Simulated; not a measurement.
# AuPt, HSE06: a self-consistent calculation at fixed positions

Program: an electronic-structure code (development build), plane waves with its own PAW datasets. The cell is a known structure type with other elements put in, at an estimated volume. It was generated, and needn't be a real material.

## Input

Lengths are in Å, energies in eV and positions fractional. Keys for the starting density, mixing and convergence are left out.

```yaml
crystal:
  lattice:
    - [3.956032, 0.0, 0.0]
    - [-0.037283, 3.955854, 0.0]
    - [-0.037283, -0.03764, 3.955675]
  atoms:
    - { symbol: Au, position: [0.0, 0.0, 0.0] }
    - { symbol: Pt, position: [0.5, 0.5, 0.5] }
kpoints:
  mp_grid: { grid: [3, 3, 3], shift: [0, 0, 0] }
magnetization:
  spin_polarized: false
scf:
  occupations: { method: fermi_dirac, width: 0.0817 }
hamiltonian:
  pseudopotentials: { kind: paw }
  xc: hse06
basis:
  ecutwfc: 420
```

## Result

The hybrid ran on the mesh above. Its free energy and density were then corrected to a 5×5×5 mesh, by adding the change that a PBE run showed between the two meshes.

- Free energy: -25673.4306 eV per cell, -12836.7153 eV per atom (its zero depends on the PAW datasets)
- Valence electrons: 37
- k-points at the start of the run: 6
- Spin: not polarised

Electrons near each atom are the smooth valence density's integral over a sphere (radii in Å: Au 1.40, Pt 1.40). The spheres may overlap, only waves up to 11 Å⁻¹ are summed, and the values aren't ionic charges.

| Atom | Electrons |
|---|---|
| Au 1 | 17.46 |
| Pt 2 | 16.45 |

Long-wave Fourier components of the smooth valence density, as its integral over the cell times exp(-iG·r), in electrons:

| h k l | d, Å | Re | Im |
|---|---|---|---|
| 0 1 0 | 3.956 | 0.92 | 0.00 |
| 0 0 1 | 3.956 | 0.92 | 0.00 |
| 1 0 0 | 3.956 | 0.92 | 0.00 |
| 0 1 -1 | 2.811 | 21.2 | 0.00 |
| 1 0 -1 | 2.811 | 21.2 | 0.00 |
| 1 -1 0 | 2.811 | 21.2 | 0.00 |
| 0 1 1 | 2.784 | 21.0 | 0.00 |
| 1 0 1 | 2.784 | 21.0 | 0.00 |
| 1 1 0 | 2.784 | 21.0 | 0.00 |
| 1 1 -1 | 2.291 | 0.76 | 0.00 |
| 1 -1 1 | 2.291 | 0.76 | 0.00 |
| 1 -1 -1 | 2.291 | 0.76 | 0.00 |
| 1 1 1 | 2.262 | 0.75 | 0.00 |
| 0 2 0 | 1.978 | 13.4 | 0.00 |

This state isn't known to be the ground state.
